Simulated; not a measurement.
# S4Cd3Ta, RPBE with spin-orbit coupling: a self-consistent calculation at fixed positions

Program: an electronic-structure code (development build), plane waves with its own PAW datasets. The cell is a known structure type with other elements put in, then strained and with its atoms displaced. It was generated, and needn't be a real material.

## Input

Lengths are in Å, energies in eV and positions fractional. Keys for the starting density, mixing and convergence are left out.

```yaml
crystal:
  lattice:
    - [-3.848701, 3.704419, 3.823151]
    - [3.733976, -3.699369, 3.703376]
    - [3.910573, 3.761241, -3.818101]
  atoms:
    - { symbol: S, position: [0.364609, 0.381069, 0.357301] }
    - { symbol: S, position: [0.668264, 0.016411, 0.025435] }
    - { symbol: S, position: [0.973596, 0.950631, 0.629143] }
    - { symbol: S, position: [0.002691, 0.644367, 0.012082] }
    - { symbol: Cd, position: [0.008635, 0.487998, 0.510888] }
    - { symbol: Cd, position: [0.54095, 0.007013, 0.533241] }
    - { symbol: Cd, position: [0.504092, 0.523253, 0.007252] }
    - { symbol: Ta, position: [0.006275, 0.982658, 0.967396] }
kpoints:
  mp_grid: { grid: [4, 4, 4], shift: [0.5, 0.0, 0.5] }
magnetization:
  noncollinear: true
  spin_orbit: true
scf:
  occupations: { method: fermi_dirac }
hamiltonian:
  pseudopotentials: { kind: paw_fr }
  xc: rpbe
basis:
  ecutwfc: 420
```

## Result

- Free energy: -38387.4512 eV per cell, -4798.4314 eV per atom (its zero depends on the PAW datasets)
- Energy extrapolated to zero smearing: -38387.3582 eV per cell
- Valence electrons: 97
- k-points at the start of the run: 32
- Spin: spinor wavefunctions, with every site's spin moment under 0.01 μB

Electrons near each atom are the smooth valence density's integral over a sphere (radii in Å: S 1.32, Cd 1.40, Ta 1.40). The spheres may overlap, only waves up to 11 Å⁻¹ are summed, and the values aren't ionic charges.

| Atom | Electrons |
|---|---|
| S 1 | 5.18 |
| S 2 | 5.23 |
| S 3 | 5.55 |
| S 4 | 5.33 |
| Cd 5 | 18.49 |
| Cd 6 | 18.48 |
| Cd 7 | 18.47 |
| Ta 8 | 11.44 |

Long-wave Fourier components of the smooth valence density, as its integral over the cell times exp(-iG·r), in electrons:

| h k l | d, Å | Re | Im |
|---|---|---|---|
| 1 0 -1 | 5.444 | -3.61 | -4.03 |
| 0 0 1 | 5.384 | -3.84 | 4.67 |
| 1 0 0 | 5.304 | -2.77 | 4.72 |
| 1 -1 0 | 5.296 | -3.27 | 6.47 |
| 0 1 -1 | 5.295 | -2.94 | -0.69 |
| 0 1 0 | 5.282 | -4.31 | 2.96 |
| 1 -1 -1 | 3.821 | 43.4 | -1.35 |
| 1 1 -1 | 3.762 | 45.5 | -3.04 |
| 1 -1 1 | 3.732 | 44.0 | -7.11 |
| 1 0 -2 | 3.148 | -9.20 | 2.53 |
| 2 -1 -1 | 3.114 | -8.55 | -9.56 |
| 1 1 -2 | 3.113 | -9.79 | -1.20 |
| 2 0 -1 | 3.100 | -7.92 | -4.28 |
| 0 1 -2 | 3.094 | -9.67 | 8.35 |

This state isn't known to be the ground state.
